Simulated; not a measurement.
# Ga2LiAl2, r2SCAN: a self-consistent calculation at fixed positions

Program: an electronic-structure code (development build), plane waves with its own PAW datasets. The cell is a known structure type with other elements put in, then strained and with its atoms displaced. It was generated, and needn't be a real material.

## Input

Lengths are in Å, energies in eV and positions fractional. Keys for the starting density, mixing and convergence are left out.

```yaml
crystal:
  lattice:
    - [0.005562, 4.016298, -0.008841]
    - [4.011852, 0.005562, -0.007276]
    - [2.018075, 2.022312, -5.17567]
  atoms:
    - { symbol: Ga, position: [0.404587, 0.438174, 0.209003] }
    - { symbol: Ga, position: [0.580395, 0.625624, 0.770215] }
    - { symbol: Li, position: [0.001274, 0.038664, 0.014262] }
    - { symbol: Al, position: [0.718034, 0.21889, 0.536122] }
    - { symbol: Al, position: [0.272204, 0.773387, 0.504362] }
kpoints:
  mp_grid: { grid: [5, 5, 4], shift: [0.5, 0.5, 0.0] }
magnetization:
  spin_polarized: false
scf:
  occupations: { method: fermi_dirac, width: 0.0603 }
  lower_state_search: "off"
hamiltonian:
  pseudopotentials: { kind: paw }
  xc: r2scan
basis:
  ecutwfc: 500
```

## Result

- Free energy: -8866.2985 eV per cell, -1773.2597 eV per atom (its zero depends on the PAW datasets)
- Energy extrapolated to zero smearing: -8866.2918 eV per cell
- Valence electrons: 35
- k-points at the start of the run: 51
- Spin: not polarised

Electrons near each atom are the smooth valence density's integral over a sphere (radii in Å: Ga 1.40, Li 1.40, Al 1.40). The spheres may overlap, only waves up to 11 Å⁻¹ are summed, and the values aren't ionic charges.

| Atom | Electrons |
|---|---|
| Ga 1 | 12.36 |
| Ga 2 | 12.69 |
| Li 3 | 2.48 |
| Al 4 | 2.38 |
| Al 5 | 2.41 |

Long-wave Fourier components of the smooth valence density, as its integral over the cell times exp(-iG·r), in electrons:

| h k l | d, Å | Re | Im |
|---|---|---|---|
| 0 0 1 | 5.168 | 3.22 | 0.51 |
| 1 0 1 | 3.749 | -11.6 | -1.79 |
| 0 1 1 | 3.744 | -12.5 | 1.25 |
| 1 0 0 | 3.738 | -15.7 | -0.85 |
| 0 1 0 | 3.735 | -14.3 | 2.90 |
| 1 1 1 | 2.842 | 18.0 | -2.06 |
| 1 -1 0 | 2.834 | 18.0 | 4.76 |
| 1 0 2 | 2.621 | 11.5 | 1.45 |
| 0 1 2 | 2.618 | 11.0 | -1.40 |
| 1 0 -1 | 2.609 | 7.78 | 0.08 |
| 0 1 -1 | 2.609 | 7.85 | -2.00 |
| 0 0 2 | 2.584 | -13.3 | -2.43 |
| 1 1 2 | 2.496 | 0.94 | -0.70 |
| 1 -1 1 | 2.486 | 4.18 | 0.97 |

This state isn't known to be the ground state.
